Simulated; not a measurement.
# Sc2Cd6, RPBE: a self-consistent calculation at fixed positions

Program: an electronic-structure code (development build), plane waves with its own PAW datasets. The cell is strained, with displaced atoms. It was generated, and needn't be a real material.

## Input

Lengths are in Å, energies in eV and positions fractional. Keys for the starting density, mixing and convergence are left out.

```yaml
crystal:
  lattice:
    - [3.049428, 5.35686, -0.068901]
    - [-3.187415, 5.436527, -0.138033]
    - [0.053001, -0.091596, 4.761282]
  atoms:
    - { symbol: Sc, position: [0.332687, 0.323096, 0.257696] }
    - { symbol: Sc, position: [0.663772, 0.659367, 0.713854] }
    - { symbol: Cd, position: [0.84876, 0.800112, 0.225318] }
    - { symbol: Cd, position: [0.148045, 0.674401, 0.677594] }
    - { symbol: Cd, position: [0.305136, 0.867504, 0.226928] }
    - { symbol: Cd, position: [0.198634, 0.195318, 0.725855] }
    - { symbol: Cd, position: [0.798708, 0.356053, 0.232878] }
    - { symbol: Cd, position: [0.684567, 0.123576, 0.805067] }
kpoints:
  mp_grid: { grid: [4, 4, 4], shift: [0.0, 0.0, 0.0] }
magnetization:
  spin_polarized: false
scf:
  occupations: { method: fermi_dirac }
  lower_state_search: "off"
hamiltonian:
  pseudopotentials: { kind: paw }
  xc: rpbe
basis:
  ecutwfc: 420
```

## Result

- Free energy: -53856.3761 eV per cell, -6732.0470 eV per atom (its zero depends on the PAW datasets)
- Energy extrapolated to zero smearing: -53856.3058 eV per cell
- Valence electrons: 142
- k-points at the start of the run: 36
- Spin: not polarised

Electrons near each atom are the smooth valence density's integral over a sphere (radii in Å: Sc 1.40, Cd 1.40). The spheres may overlap, only waves up to 11 Å⁻¹ are summed, and the values aren't ionic charges.

| Atom | Electrons |
|---|---|
| Sc 1 | 9.62 |
| Sc 2 | 9.54 |
| Cd 3 | 18.95 |
| Cd 4 | 18.94 |
| Cd 5 | 18.84 |
| Cd 6 | 18.94 |
| Cd 7 | 18.89 |
| Cd 8 | 18.92 |

Long-wave Fourier components of the smooth valence density, as its integral over the cell times exp(-iG·r), in electrons:

| h k l | d, Å | Re | Im |
|---|---|---|---|
| 0 1 0 | 5.457 | 7.88 | 2.14 |
| 1 1 0 | 5.392 | -1.21 | 4.78 |
| 1 0 0 | 5.340 | 9.35 | -0.23 |
| 0 0 1 | 4.758 | 0.24 | -2.65 |
| 0 1 -1 | 3.656 | -4.62 | -8.83 |
| 1 1 -1 | 3.637 | 19.6 | 6.38 |
| 1 0 -1 | 3.553 | -16.4 | 13.3 |
| 1 0 1 | 3.552 | 7.28 | 11.3 |
| 0 1 1 | 3.520 | 20.7 | -2.83 |
| 1 1 1 | 3.502 | -15.0 | -6.22 |
| 1 2 0 | 3.148 | -13.7 | 7.54 |
| 1 -1 0 | 3.117 | -12.2 | -12.3 |
| 2 1 0 | 3.081 | -13.1 | 12.3 |
| 0 2 0 | 2.728 | -36.9 | 0.73 |

This state isn't known to be the ground state.
